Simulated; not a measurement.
# LaIr3B2, a composed functional: a self-consistent calculation at fixed positions

Program: an electronic-structure code (development build), plane waves with its own PAW datasets. The cell is disordered. It was generated, and needn't be a real material.

## Input

Lengths are in Å, energies in eV and positions fractional. Keys for the starting density, mixing and convergence are left out.

```yaml
crystal:
  lattice:
    - [4.103661, -0.689659, 0.083188]
    - [-0.38452, 4.254717, 0.304232]
    - [-0.038439, 0.050095, 5.172346]
  atoms:
    - { symbol: La, position: [0.909696, 0.472491, 0.011539] }
    - { symbol: Ir, position: [0.523415, 0.88458, 0.835267] }
    - { symbol: Ir, position: [0.306249, 0.156751, 0.298475] }
    - { symbol: Ir, position: [0.572054, 0.72815, 0.385358] }
    - { symbol: B, position: [0.089646, 0.121372, 0.698246] }
    - { symbol: B, position: [0.526574, 0.327266, 0.645725] }
kpoints:
  mp_grid: { grid: [5, 4, 4], shift: [0.5, 0.5, 0.0] }
magnetization:
  spin_polarized: false
scf:
  occupations: { method: fermi_dirac, width: 0.1369 }
  lower_state_search: "off"
hamiltonian:
  pseudopotentials: { kind: paw }
  xc: { exchange: { rpbe: 0.79, b88: 0.21 }, correlation: lda }
basis:
  ecutwfc: 420
```

## Result

- Free energy: -42778.1040 eV per cell, -7129.6840 eV per atom (its zero depends on the PAW datasets)
- Energy extrapolated to zero smearing: -42777.9767 eV per cell
- Valence electrons: 68
- k-points at the start of the run: 40
- Spin: not polarised

Electrons near each atom are the smooth valence density's integral over a sphere (radii in Å: La 1.40, Ir 1.40, B 1.15). The spheres may overlap, only waves up to 11 Å⁻¹ are summed, and the values aren't ionic charges.

| Atom | Electrons |
|---|---|
| La 1 | 8.72 |
| Ir 2 | 16.38 |
| Ir 3 | 16.41 |
| Ir 4 | 16.40 |
| B 5 | 2.80 |
| B 6 | 3.34 |

Long-wave Fourier components of the smooth valence density, as its integral over the cell times exp(-iG·r), in electrons:

| h k l | d, Å | Re | Im |
|---|---|---|---|
| 0 0 1 | 5.153 | -2.11 | -7.11 |
| 0 1 0 | 4.129 | 9.04 | 6.17 |
| 1 0 0 | 4.026 | -23.1 | -1.80 |
| 0 1 1 | 3.368 | -6.83 | 1.82 |
| 1 -1 0 | 3.336 | 3.15 | 5.59 |
| 1 0 1 | 3.224 | 0.25 | 3.42 |
| 1 0 -1 | 3.123 | 13.9 | 2.28 |
| 0 1 -1 | 3.094 | 4.59 | -4.21 |
| 1 -1 -1 | 2.857 | -5.15 | 11.8 |
| 1 -1 1 | 2.747 | -19.7 | -12.5 |
| 0 0 2 | 2.576 | -7.95 | 18.5 |
| 1 1 0 | 2.575 | -19.2 | -16.7 |
| 1 1 1 | 2.376 | -4.22 | 5.89 |
| 0 1 2 | 2.276 | -17.1 | 10.2 |

This state isn't known to be the ground state.
